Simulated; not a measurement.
# HfGe6Fe6, r2SCAN: a self-consistent calculation at fixed positions

Program: an electronic-structure code (development build), plane waves with its own PAW datasets. The cell is strained, with displaced atoms. It was generated, and needn't be a real material.

## Input

Lengths are in Å, energies in eV and positions fractional. Keys for the starting density, mixing and convergence are left out.

```yaml
crystal:
  lattice:
    - [4.97607, -0.030948, -0.036133]
    - [-2.514836, 4.439018, 0.047681]
    - [-0.057632, 0.054543, 7.979583]
  atoms:
    - { symbol: Hf, position: [0.99418, 0.993793, 0.003904] }
    - { symbol: Ge, position: [0.336183, 0.666082, 0.496281] }
    - { symbol: Ge, position: [0.658007, 0.331831, 0.504972] }
    - { symbol: Ge, position: [0.32254, 0.655649, 0.0028] }
    - { symbol: Ge, position: [0.671367, 0.327961, 0.997833] }
    - { symbol: Ge, position: [0.008458, 0.000743, 0.342849] }
    - { symbol: Ge, position: [0.988721, 0.991724, 0.654996] }
    - { symbol: Fe, position: [0.488215, 0.995377, 0.248722] }
    - { symbol: Fe, position: [0.498116, 0.504768, 0.251244] }
    - { symbol: Fe, position: [0.005336, 0.499118, 0.252543] }
    - { symbol: Fe, position: [0.005223, 0.513743, 0.756682] }
    - { symbol: Fe, position: [0.503319, 0.507095, 0.744657] }
    - { symbol: Fe, position: [0.513607, 0.999316, 0.752427] }
kpoints:
  mp_grid: { grid: [4, 4, 3], shift: [0.5, 0.0, 0.0] }
magnetization:
  spin_polarized: false
scf:
  occupations: { method: fermi_dirac }
  lower_state_search: "off"
hamiltonian:
  pseudopotentials: { kind: paw }
  xc: r2scan
basis:
  ecutwfc: 500
```

## Result

- Free energy: -68463.9456 eV per cell, -5266.4574 eV per atom (its zero depends on the PAW datasets)
- Energy extrapolated to zero smearing: -68463.6186 eV per cell
- Valence electrons: 206
- k-points at the start of the run: 24
- Spin: not polarised

Electrons near each atom are the smooth valence density's integral over a sphere (radii in Å: Hf 1.40, Ge 1.40, Fe 1.40). The spheres may overlap, only waves up to 11 Å⁻¹ are summed, and the values aren't ionic charges.

| Atom | Electrons |
|---|---|
| Hf 1 | 23.86 |
| Ge 2 | 13.31 |
| Ge 3 | 13.26 |
| Ge 4 | 13.44 |
| Ge 5 | 13.40 |
| Ge 6 | 13.21 |
| Ge 7 | 13.18 |
| Fe 8 | 16.20 |
| Fe 9 | 16.21 |
| Fe 10 | 16.19 |
| Fe 11 | 16.18 |
| Fe 12 | 16.20 |
| Fe 13 | 16.19 |

Long-wave Fourier components of the smooth valence density, as its integral over the cell times exp(-iG·r), in electrons:

| h k l | d, Å | Re | Im |
|---|---|---|---|
| 0 0 1 | 7.978 | 9.79 | -0.66 |
| 0 1 0 | 4.423 | -6.32 | 3.26 |
| 1 -1 0 | 4.359 | -5.94 | 1.18 |
| 1 0 0 | 4.314 | -5.78 | -0.07 |
| 0 0 2 | 3.989 | -22.6 | -0.34 |
| 0 1 1 | 3.890 | 7.16 | -0.51 |
| 1 -1 -1 | 3.857 | 5.44 | 1.10 |
| 0 1 -1 | 3.846 | 8.58 | 0.52 |
| 1 0 -1 | 3.804 | 14.3 | 1.24 |
| 1 -1 1 | 3.795 | 5.17 | 0.05 |
| 1 0 1 | 3.786 | 5.43 | 0.02 |
| 0 1 2 | 2.982 | 13.3 | -3.62 |
| 1 -1 -2 | 2.971 | 13.3 | 2.18 |
| 0 1 -2 | 2.943 | 13.0 | -0.86 |

This state isn't known to be the ground state.
